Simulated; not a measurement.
# CsC, a composed functional: a self-consistent calculation at fixed positions

Program: an electronic-structure code (development build), plane waves with its own PAW datasets. The cell is a known structure type with other elements put in, at an estimated volume. It was generated, and needn't be a real material.

## Input

Lengths are in Å, energies in eV and positions fractional. Keys for the starting density, mixing and convergence are left out.

```yaml
crystal:
  lattice:
    - [0.0, 3.010607, 3.010607]
    - [3.010607, 0.0, 3.010607]
    - [3.010607, 3.010607, 0.0]
  atoms:
    - { symbol: Cs, position: [0.0, 0.0, 0.0] }
    - { symbol: C, position: [0.5, 0.5, 0.5] }
kpoints:
  mp_grid: { grid: [3, 3, 3], shift: [0, 0, 0] }
magnetization:
  spin_polarized: false
scf:
  occupations: { method: fermi_dirac, width: 0.0223 }
hamiltonian:
  pseudopotentials: { kind: paw }
  xc:
    exchange: pbe
    correlation: pbe
    exx: { coeff: 0.169, omega: 0.178 }
basis:
  ecutwfc: 420
```

## Result

The hybrid ran on the mesh above. Its free energy and density were then corrected to a 5×5×5 mesh, by adding the change that a PBE run showed between the two meshes.

- Free energy: -5918.6279 eV per cell, -2959.3139 eV per atom (its zero depends on the PAW datasets)
- Valence electrons: 13
- k-points at the start of the run: 4
- Spin: not polarised

Electrons near each atom are the smooth valence density's integral over a sphere (radii in Å: Cs 1.40, C 1.06). The spheres may overlap, only waves up to 11 Å⁻¹ are summed, and the values aren't ionic charges.

| Atom | Electrons |
|---|---|
| Cs 1 | 6.68 |
| C 2 | 3.14 |

Long-wave Fourier components of the smooth valence density, as its integral over the cell times exp(-iG·r), in electrons:

| h k l | d, Å | Re | Im |
|---|---|---|---|
| 0 1 0 | 3.476 | 1.21 | 0.00 |
| 1 0 0 | 3.476 | 1.21 | 0.00 |
| 0 0 1 | 3.476 | 1.21 | 0.00 |
| 1 1 1 | 3.476 | 1.21 | 0.00 |
| 0 1 1 | 3.011 | 5.26 | 0.00 |
| 1 0 1 | 3.011 | 5.26 | 0.00 |
| 1 1 0 | 3.011 | 5.26 | 0.00 |
| 0 1 -1 | 2.129 | 2.11 | 0.00 |
| 1 0 -1 | 2.129 | 2.11 | 0.00 |
| 1 1 2 | 2.129 | 2.11 | 0.00 |
| 1 2 1 | 2.129 | 2.11 | 0.00 |
| 1 -1 0 | 2.129 | 2.11 | 0.00 |
| 2 1 1 | 2.129 | 2.11 | 0.00 |
| 0 1 2 | 1.815 | -0.60 | 0.00 |

This state isn't known to be the ground state.
